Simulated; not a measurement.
# BiRbF6, r2SCAN: a self-consistent calculation at fixed positions

Program: an electronic-structure code (development build), plane waves with its own PAW datasets. The cell matches entry 1527498 of the Crystallography Open Database, at 1.037 times its volume per atom.

## Input

Lengths are in Å, energies in eV and positions fractional. Keys for the starting density, mixing and convergence are left out.

```yaml
crystal:
  lattice:
    - [3.903506, 2.253688, 2.662068]
    - [-3.903506, 2.253688, 2.662068]
    - [0.0, -4.507385, 2.662068]
  atoms:
    - { symbol: Bi, position: [0.0, 0.0, 0.0] }
    - { symbol: Rb, position: [0.5, 0.5, 0.5] }
    - { symbol: F, position: [0.716, 0.789, 0.103] }
    - { symbol: F, position: [0.103, 0.716, 0.789] }
    - { symbol: F, position: [0.789, 0.103, 0.716] }
    - { symbol: F, position: [0.284, 0.211, 0.897] }
    - { symbol: F, position: [0.897, 0.284, 0.211] }
    - { symbol: F, position: [0.211, 0.897, 0.284] }
kpoints:
  mp_grid: { grid: [4, 4, 4], shift: [0.0, 0.0, 0.0] }
magnetization:
  spin_polarized: false
scf:
  occupations: { method: fermi_dirac }
  lower_state_search: "off"
hamiltonian:
  pseudopotentials: { kind: paw }
  xc: r2scan
basis:
  ecutwfc: 500
```

## Result

- Free energy: -20548.5731 eV per cell, -2568.5716 eV per atom (its zero depends on the PAW datasets)
- Energy extrapolated to zero smearing: -20548.5731 eV per cell
- Valence electrons: 66
- k-points at the start of the run: 14
- Spin: not polarised

Electrons near each atom are the smooth valence density's integral over a sphere (radii in Å: Bi 1.40, Rb 1.40, F 0.96). The spheres may overlap, only waves up to 11 Å⁻¹ are summed, and the values aren't ionic charges.

| Atom | Electrons |
|---|---|
| Bi 1 | 13.96 |
| Rb 2 | 7.43 |
| F 3 | 6.78 |
| F 4 | 6.78 |
| F 5 | 6.78 |
| F 6 | 6.78 |
| F 7 | 6.78 |
| F 8 | 6.78 |

Long-wave Fourier components of the smooth valence density, as its integral over the cell times exp(-iG·r), in electrons:

| h k l | d, Å | Re | Im |
|---|---|---|---|
| 0 0 1 | 5.160 | 15.5 | 0.00 |
| 0 1 0 | 5.160 | 15.5 | 0.00 |
| 1 0 0 | 5.160 | 15.5 | 0.00 |
| 0 1 -1 | 3.904 | 11.9 | 0.00 |
| 1 0 -1 | 3.904 | 11.9 | 0.00 |
| 1 -1 0 | 3.904 | 11.9 | 0.00 |
| 1 1 0 | 3.438 | 15.9 | 0.00 |
| 0 1 1 | 3.438 | 15.9 | 0.00 |
| 1 0 1 | 3.438 | 15.9 | 0.00 |
| 1 1 -1 | 3.113 | 10.5 | 0.00 |
| 1 -1 1 | 3.113 | 10.5 | 0.00 |
| 1 -1 -1 | 3.113 | 10.5 | 0.00 |
| 1 1 1 | 2.662 | -20.6 | 0.00 |
| 0 0 2 | 2.580 | -5.29 | 0.00 |

This state isn't known to be the ground state.
